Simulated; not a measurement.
# PdLi2O2, PBE: a self-consistent calculation at fixed positions

Program: an electronic-structure code (development build), plane waves with its own PAW datasets. The cell is strained, with displaced atoms. It was generated, and needn't be a real material.

## Input

Lengths are in Å, energies in eV and positions fractional. Keys for the starting density, mixing and convergence are left out.

```yaml
crystal:
  lattice:
    - [0.005826, 3.012755, 0.01727]
    - [3.798432, 0.007324, -0.015346]
    - [1.92132, 1.48289, -4.717911]
  atoms:
    - { symbol: Pd, position: [0.952354, 0.983813, 0.973547] }
    - { symbol: Li, position: [0.251189, 0.210029, 0.468968] }
    - { symbol: Li, position: [0.75001, 0.728914, 0.536632] }
    - { symbol: O, position: [0.61101, 0.166338, 0.702185] }
    - { symbol: O, position: [0.36556, 0.844668, 0.294375] }
kpoints:
  mp_grid: { grid: [6, 5, 4], shift: [0.5, 0.5, 0.0] }
magnetization:
  spin_polarized: false
scf:
  occupations: { method: fermi_dirac }
  lower_state_search: "off"
hamiltonian:
  pseudopotentials: { kind: paw }
  xc: pbe
basis:
  ecutwfc: 420
```

## Result

- Free energy: -8518.1764 eV per cell, -1703.6353 eV per atom (its zero depends on the PAW datasets)
- Energy extrapolated to zero smearing: -8518.1761 eV per cell
- Valence electrons: 36
- k-points at the start of the run: 60
- Spin: not polarised

Electrons near each atom are the smooth valence density's integral over a sphere (radii in Å: Pd 1.40, Li 1.40, O 0.95). The spheres may overlap, only waves up to 11 Å⁻¹ are summed, and the values aren't ionic charges.

| Atom | Electrons |
|---|---|
| Pd 1 | 17.61 |
| Li 2 | 4.01 |
| Li 3 | 3.83 |
| O 4 | 5.74 |
| O 5 | 5.68 |

Long-wave Fourier components of the smooth valence density, as the integral over the cell of the density times exp(-iG·r), in electrons:

| h k l | d, Å | Re | Im |
|---|---|---|---|
| 0 0 1 | 4.718 | 6.96 | 2.47 |
| 0 1 1 | 3.534 | 17.8 | 3.04 |
| 0 1 0 | 3.514 | 18.2 | 1.18 |
| 1 0 0 | 2.880 | 4.50 | 2.84 |
| 1 0 1 | 2.860 | 5.29 | 4.73 |
| 0 1 2 | 2.433 | 3.15 | 4.35 |
| 0 1 -1 | 2.413 | 2.59 | -0.18 |
| 1 1 1 | 2.365 | 3.59 | 5.17 |
| 0 0 2 | 2.359 | 5.73 | 2.85 |
| 1 -1 0 | 2.356 | 5.19 | 0.38 |
| 1 0 -1 | 2.188 | 15.1 | 1.49 |
| 1 0 2 | 2.163 | 14.6 | 5.59 |
| 1 -1 -1 | 2.120 | 5.52 | 0.81 |
| 1 1 0 | 2.118 | 5.79 | 2.62 |

This state isn't known to be the ground state.
